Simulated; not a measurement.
# MgCNi3, r2SCAN50: a self-consistent calculation at fixed positions

Program: an electronic-structure code (development build), plane waves with its own PAW datasets. The cell is strained, with displaced atoms. It was generated, and needn't be a real material.

## Input

Lengths are in Å, energies in eV and positions fractional. Keys for the starting density, mixing and convergence are left out.

```yaml
crystal:
  lattice:
    - [3.810772, -0.122259, 0.024642]
    - [-0.122259, 3.711065, -0.08876]
    - [0.024642, -0.08876, 3.942166]
  atoms:
    - { symbol: Mg, position: [0.994182, 0.980672, 0.999901] }
    - { symbol: C, position: [0.504123, 0.458411, 0.482229] }
    - { symbol: Ni, position: [0.984316, 0.489748, 0.482139] }
    - { symbol: Ni, position: [0.520168, 0.002876, 0.512165] }
    - { symbol: Ni, position: [0.533105, 0.574698, 0.023049] }
kpoints:
  mp_grid: { grid: [3, 3, 3], shift: [0, 0, 0] }
magnetization:
  spin_polarized: false
scf:
  occupations: { method: fermi_dirac }
hamiltonian:
  pseudopotentials: { kind: paw }
  xc: r2scan50
basis:
  ecutwfc: 500
```

## Result

The hybrid ran on the mesh above. Its free energy and density were then corrected to a 5×5×5 mesh, by adding the change that an r2SCAN run showed between the two meshes.

- Free energy: -19694.7933 eV per cell, -3938.9587 eV per atom (its zero depends on the PAW datasets)
- Valence electrons: 68
- k-points at the start of the run: 14
- Spin: not polarised

Electrons near each atom are the smooth valence density's integral over a sphere (radii in Å: Mg 1.40, C 1.06, Ni 1.38). The spheres may overlap, only waves up to 11 Å⁻¹ are summed, and the values aren't ionic charges.

| Atom | Electrons |
|---|---|
| Mg 1 | 9.19 |
| C 2 | 4.16 |
| Ni 3 | 18.33 |
| Ni 4 | 18.51 |
| Ni 5 | 18.17 |

Long-wave Fourier components of the smooth valence density, as its integral over the cell times exp(-iG·r), in electrons:

| h k l | d, Å | Re | Im |
|---|---|---|---|
| 0 0 1 | 3.939 | -10.2 | -3.10 |
| 1 0 0 | 3.804 | -9.71 | 6.93 |
| 0 1 0 | 3.702 | -8.30 | 5.78 |
| 0 1 -1 | 2.761 | -3.69 | 4.03 |
| 1 0 1 | 2.751 | -3.54 | -0.37 |
| 1 -1 0 | 2.743 | -4.73 | 3.18 |
| 1 0 -1 | 2.722 | -4.32 | 0.31 |
| 0 1 1 | 2.638 | -2.19 | 12.5 |
| 1 1 0 | 2.572 | -6.81 | -6.65 |
| 1 -1 1 | 2.296 | 39.5 | 0.69 |
| 1 -1 -1 | 2.209 | 38.0 | 3.37 |
| 1 1 -1 | 2.178 | 36.9 | -5.18 |
| 1 1 1 | 2.129 | 33.7 | -7.11 |
| 0 0 2 | 1.969 | 37.3 | -2.03 |

This state isn't known to be the ground state.
